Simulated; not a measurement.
# TiSb, PBE: a self-consistent calculation at fixed positions

Program: an electronic-structure code (development build), plane waves with its own PAW datasets. The cell is a known structure type with other elements put in, at an estimated volume. It was generated, and needn't be a real material.

## Input

Lengths are in Å, energies in eV and positions fractional. Keys for the starting density, mixing and convergence are left out.

```yaml
crystal:
  lattice:
    - [0.0, 2.8281338, 2.8281338]
    - [2.8281338, 0.0, 2.8281338]
    - [2.8281338, 2.8281338, 0.0]
  atoms:
    - { symbol: Ti, position: [0.0, 0.0, 0.0], spin: 1.0 }
    - { symbol: Sb, position: [0.5, 0.5, 0.5] }
kpoints:
  mp_grid: { grid: [6, 6, 6], shift: [0.0, 0.0, 0.0] }
magnetization:
  spin_polarized: true
scf:
  occupations: { method: fermi_dirac }
hamiltonian:
  pseudopotentials: { kind: paw }
  xc: pbe
basis:
  ecutwfc: 420
```

## Result

- Free energy: -8984.7879 eV per cell, -4492.3939 eV per atom (its zero depends on the PAW datasets)
- Energy extrapolated to zero smearing: -8984.7506 eV per cell
- Valence electrons: 27
- k-points at the start of the run: 16
- Spin: collinear, with every site's spin moment under 0.01 μB

Electrons near each atom are the smooth valence density's integral over a sphere (radii in Å: Ti 1.40, Sb 1.40). The spheres may overlap, only waves up to 11 Å⁻¹ are summed, and the values aren't ionic charges.

| Atom | Electrons |
|---|---|
| Ti 1 | 10.76 |
| Sb 2 | 13.30 |

Long-wave Fourier components of the smooth valence density, as the integral over the cell of the density times exp(-iG·r), in electrons:

| h k l | d, Å | Re | Im |
|---|---|---|---|
| 0 0 1 | 3.266 | -1.79 | 0.00 |
| 0 1 0 | 3.266 | -1.79 | 0.00 |
| 1 0 0 | 3.266 | -1.79 | 0.00 |
| 1 1 1 | 3.266 | -1.79 | 0.00 |
| 0 1 1 | 2.828 | 15.3 | 0.00 |
| 1 0 1 | 2.828 | 15.3 | 0.00 |
| 1 1 0 | 2.828 | 15.3 | 0.00 |
| 0 1 -1 | 2.000 | 10.7 | 0.00 |
| 1 0 -1 | 2.000 | 10.7 | 0.00 |
| 1 1 2 | 2.000 | 10.7 | 0.00 |
| 1 2 1 | 2.000 | 10.7 | 0.00 |
| 1 -1 0 | 2.000 | 10.7 | 0.00 |
| 2 1 1 | 2.000 | 10.7 | 0.00 |
| 0 1 2 | 1.705 | -0.84 | 0.00 |

This state isn't known to be the ground state.
